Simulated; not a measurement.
# Cr4Sm2Ge4, PBE +U: a self-consistent calculation at fixed positions

Program: an electronic-structure code (development build), plane waves with its own PAW datasets. The cell is a known structure type with other elements put in, at an estimated volume. It was generated, and needn't be a real material.

## Input

Lengths are in Å, energies in eV and positions fractional. Keys for the starting density, mixing and convergence are left out.

```yaml
crystal:
  lattice:
    - [0.0, 4.06892822, 0.0]
    - [4.06892822, 0.0, 0.0]
    - [4.06892822, 4.06892822, -10.1649242]
  atoms:
    - { symbol: Cr, position: [0.75, 0.25, 0.25], spin: 3.0 }
    - { symbol: Cr, position: [0.75, 0.25, 0.75], spin: 3.0 }
    - { symbol: Cr, position: [0.25, 0.75, 0.25], spin: 3.0 }
    - { symbol: Cr, position: [0.25, 0.75, 0.75], spin: 3.0 }
    - { symbol: Sm, position: [0.0, 0.0, 0.0], spin: 5.0 }
    - { symbol: Sm, position: [0.0, 0.0, 0.5], spin: 5.0 }
    - { symbol: Ge, position: [0.375, 0.375, 0.125] }
    - { symbol: Ge, position: [0.375, 0.375, 0.625] }
    - { symbol: Ge, position: [0.625, 0.625, 0.375] }
    - { symbol: Ge, position: [0.625, 0.625, 0.875] }
kpoints:
  mp_grid: { grid: [5, 5, 2], shift: [0.5, 0.5, 0.0] }
magnetization:
  spin_polarized: true
scf:
  occupations: { method: fermi_dirac }
hamiltonian:
  pseudopotentials: { kind: paw }
  xc: pbe
  hubbard:
    projectors: all-electron-ortho-atomic
    sites:
      - { species: Cr, l: d, u_eff: 5.09 }
      - { species: Sm, l: f, u_eff: 3.32 }
basis:
  ecutwfc: 420
```

## Result

- Free energy: -47168.4946 eV per cell, -4716.8495 eV per atom (its zero depends on the PAW datasets)
- Energy extrapolated to zero smearing: -47168.3925 eV per cell
- Valence electrons: 144
- k-points at the start of the run: 26 (the crystal's symmetry wasn't imposed)
- Spin: collinear
- Total spin moment of the cell: about 11.2 μB

Electrons near each atom are the smooth valence density's integral over a sphere (radii in Å: Cr 1.40, Sm 1.40, Ge 1.40). The spheres may overlap, only waves up to 11 Å⁻¹ are summed, and the values aren't ionic charges. The spin moments are the program's own, from other spheres that don't overlap.

| Atom | Electrons | Spin moment, μB |
|---|---|---|
| Cr 1 | 13.66 | 3.54 |
| Cr 2 | 13.66 | 3.54 |
| Cr 3 | 13.66 | -3.54 |
| Cr 4 | 13.66 | -3.54 |
| Sm 5 | 13.85 | 5.48 |
| Sm 6 | 13.85 | 5.48 |
| Ge 7 | 13.50 | -0.01 |
| Ge 8 | 13.50 | -0.01 |
| Ge 9 | 13.50 | -0.01 |
| Ge 10 | 13.50 | -0.01 |

Long-wave Fourier components of the smooth valence density, as its integral over the cell times exp(-iG·r), in electrons:

| h k l | d, Å | Re | Im |
|---|---|---|---|
| 0 0 2 | 5.082 | -22.9 | 0.00 |
| 0 1 0 | 3.777 | -9.77 | 0.00 |
| 0 1 2 | 3.777 | -9.77 | 0.00 |
| 1 0 0 | 3.777 | -9.77 | 0.00 |
| 1 0 2 | 3.777 | -9.77 | 0.00 |
| 1 1 2 | 2.877 | 17.8 | 0.00 |
| 1 -1 0 | 2.877 | 17.8 | 0.00 |
| 0 1 4 | 2.604 | 40.2 | -0.01 |
| 0 1 -2 | 2.604 | 40.2 | 0.01 |
| 1 0 4 | 2.604 | 40.2 | 0.01 |
| 1 0 -2 | 2.604 | 40.2 | -0.01 |
| 0 0 4 | 2.541 | 12.9 | 0.00 |
| 1 1 0 | 2.504 | 47.3 | 0.00 |
| 1 1 4 | 2.504 | 47.3 | 0.00 |

This state isn't known to be the ground state. An open f shell has many self-consistent states, and a run often ends in a higher one.
